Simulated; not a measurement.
# Cl3Te3Rh2PbMn, r2SCAN: a self-consistent calculation at fixed positions

Program: an electronic-structure code (development build), plane waves with its own PAW datasets. The cell is a stack of two films. It was generated, and needn't be a real material.

## Input

Lengths are in Å, energies in eV and positions fractional. Keys for the starting density, mixing and convergence are left out.

```yaml
crystal:
  lattice:
    - [4.276443, 0.015943, -0.010481]
    - [2.124414, -3.790136, -0.041553]
    - [-0.035909, 0.143656, 14.69058]
  atoms:
    - { symbol: Cl, position: [0.727578, 0.879869, 0.086133] }
    - { symbol: Cl, position: [0.048052, 0.175845, 0.323393] }
    - { symbol: Cl, position: [0.392947, 0.511429, 0.575022] }
    - { symbol: Te, position: [0.072871, 0.177654, 0.14397] }
    - { symbol: Te, position: [0.445595, 0.526009, 0.384218] }
    - { symbol: Te, position: [0.755161, 0.807056, 0.637719] }
    - { symbol: Rh, position: [0.609828, 0.235578, 0.820197] }
    - { symbol: Rh, position: [0.30625, 0.870008, 0.932995] }
    - { symbol: Pb, position: [0.993043, 0.515507, 0.880733] }
    - { symbol: Mn, position: [0.308974, 0.849723, 0.75072] }
kpoints:
  mp_grid: { grid: [5, 5, 2], shift: [0.5, 0.0, 0.5] }
magnetization:
  spin_polarized: false
scf:
  occupations: { method: cold, width: 0.0164 }
  lower_state_search: "off"
hamiltonian:
  pseudopotentials: { kind: paw }
  xc: r2scan
basis:
  ecutwfc: 500
```

## Result

- Free energy: -52882.1525 eV per cell, -5288.2153 eV per atom (its zero depends on the PAW datasets)
- Energy extrapolated to zero smearing: -52882.1522 eV per cell
- Valence electrons: 132
- k-points at the start of the run: 25
- Spin: not polarised

Electrons near each atom are the smooth valence density's integral over a sphere (radii in Å: Cl 1.28, Te 1.40, Rh 1.40, Pb 1.40, Mn 1.40). The spheres may overlap, only waves up to 11 Å⁻¹ are summed, and the values aren't ionic charges.

| Atom | Electrons |
|---|---|
| Cl 1 | 6.24 |
| Cl 2 | 6.28 |
| Cl 3 | 6.29 |
| Te 4 | 13.99 |
| Te 5 | 14.02 |
| Te 6 | 14.10 |
| Rh 7 | 16.38 |
| Rh 8 | 16.27 |
| Pb 9 | 12.40 |
| Mn 10 | 14.41 |

Long-wave Fourier components of the smooth valence density, as its integral over the cell times exp(-iG·r), in electrons:

| h k l | d, Å | Re | Im |
|---|---|---|---|
| 0 0 1 | 14.688 | 16.9 | 28.6 |
| 0 0 2 | 7.344 | -13.8 | 16.8 |
| 0 0 3 | 4.896 | -5.64 | -2.58 |
| 0 1 0 | 3.797 | 6.07 | 8.69 |
| 1 0 0 | 3.738 | -9.37 | -11.5 |
| 1 1 0 | 3.715 | 11.4 | -14.1 |
| 0 1 -1 | 3.694 | 34.8 | -12.5 |
| 0 0 4 | 3.672 | -36.6 | 0.24 |
| 0 1 1 | 3.659 | -2.81 | -0.18 |
| 1 0 1 | 3.627 | 8.61 | -21.5 |
| 1 0 -1 | 3.618 | 16.7 | 6.30 |
| 1 1 -1 | 3.613 | 2.98 | -10.9 |
| 1 1 1 | 3.589 | -15.2 | -17.2 |
| 0 1 -2 | 3.400 | -13.5 | 26.0 |

This state isn't known to be the ground state.
